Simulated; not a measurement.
# Li2Mn2O8, a composed functional: a self-consistent calculation at fixed positions

Program: an electronic-structure code (development build), plane waves with its own PAW datasets. The cell matches entry 1514003 of the Crystallography Open Database, at 0.980 times its volume per atom.

## Input

Lengths are in Å, energies in eV and positions fractional. Keys for the starting density, mixing and convergence are left out.

```yaml
crystal:
  lattice:
    - [2.73851882, 4.17060898, 0.0]
    - [2.73851882, -4.17060898, 0.0]
    - [0.0, 0.0, -6.31645965]
  atoms:
    - { symbol: Li, position: [0.0, 0.0, 0.0] }
    - { symbol: Li, position: [0.0, 0.0, 0.5] }
    - { symbol: Mn, position: [0.3601, 0.6399, 0.75] }
    - { symbol: Mn, position: [0.6399, 0.3601, 0.25] }
    - { symbol: O, position: [0.2496, 0.7504, 0.956] }
    - { symbol: O, position: [0.7504, 0.2496, 0.456] }
    - { symbol: O, position: [0.7504, 0.2496, 0.044] }
    - { symbol: O, position: [0.2496, 0.7504, 0.544] }
    - { symbol: O, position: [0.2281, 0.2843, 0.75] }
    - { symbol: O, position: [0.7719, 0.7157, 0.25] }
    - { symbol: O, position: [0.2843, 0.2281, 0.25] }
    - { symbol: O, position: [0.7157, 0.7719, 0.75] }
kpoints:
  mp_grid: { grid: [4, 4, 3], shift: [0.5, 0.5, 0.0] }
magnetization:
  spin_polarized: false
scf:
  occupations: { method: fermi_dirac }
  lower_state_search: "off"
hamiltonian:
  pseudopotentials: { kind: paw }
  xc:
    exchange: { pbe: { weight: 1.0, kappa: 1.061, mu: 0.1288 } }
    correlation: pbe
basis:
  ecutwfc: 420
```

## Result

- Free energy: -12620.8473 eV per cell, -1051.7373 eV per atom (its zero depends on the PAW datasets)
- Energy extrapolated to zero smearing: -12620.8471 eV per cell
- Valence electrons: 84
- k-points at the start of the run: 12
- Spin: not polarised

Electrons near each atom are the smooth valence density's integral over a sphere (radii in Å: Li 1.40, Mn 1.40, O 0.95). The spheres may overlap, only waves up to 11 Å⁻¹ are summed, and the values aren't ionic charges.

| Atom | Electrons |
|---|---|
| Li 1 | 3.12 |
| Li 2 | 3.12 |
| Mn 3 | 18.46 |
| Mn 4 | 18.46 |
| O 5 | 5.64 |
| O 6 | 5.64 |
| O 7 | 5.64 |
| O 8 | 5.64 |
| O 9 | 5.65 |
| O 10 | 5.65 |
| O 11 | 5.65 |
| O 12 | 5.65 |

Long-wave Fourier components of the smooth valence density, as its integral over the cell times exp(-iG·r), in electrons:

| h k l | d, Å | Re | Im |
|---|---|---|---|
| 0 1 0 | 4.578 | -11.9 | 0.00 |
| 1 0 0 | 4.578 | -11.9 | 0.00 |
| 1 -1 0 | 4.171 | -1.34 | 0.00 |
| 0 1 1 | 3.707 | -22.9 | 0.00 |
| 0 1 -1 | 3.707 | 22.9 | 0.00 |
| 1 0 1 | 3.707 | 22.9 | 0.00 |
| 1 0 -1 | 3.707 | -22.9 | 0.00 |
| 1 -1 1 | 3.480 | -28.1 | 0.00 |
| 1 -1 -1 | 3.480 | 28.1 | 0.00 |
| 0 0 2 | 3.158 | -19.9 | 0.00 |
| 1 1 0 | 2.739 | 22.5 | 0.00 |
| 0 1 2 | 2.600 | 15.9 | 0.00 |
| 0 1 -2 | 2.600 | 15.9 | 0.00 |
| 1 0 2 | 2.600 | 15.9 | 0.00 |

This state isn't known to be the ground state.
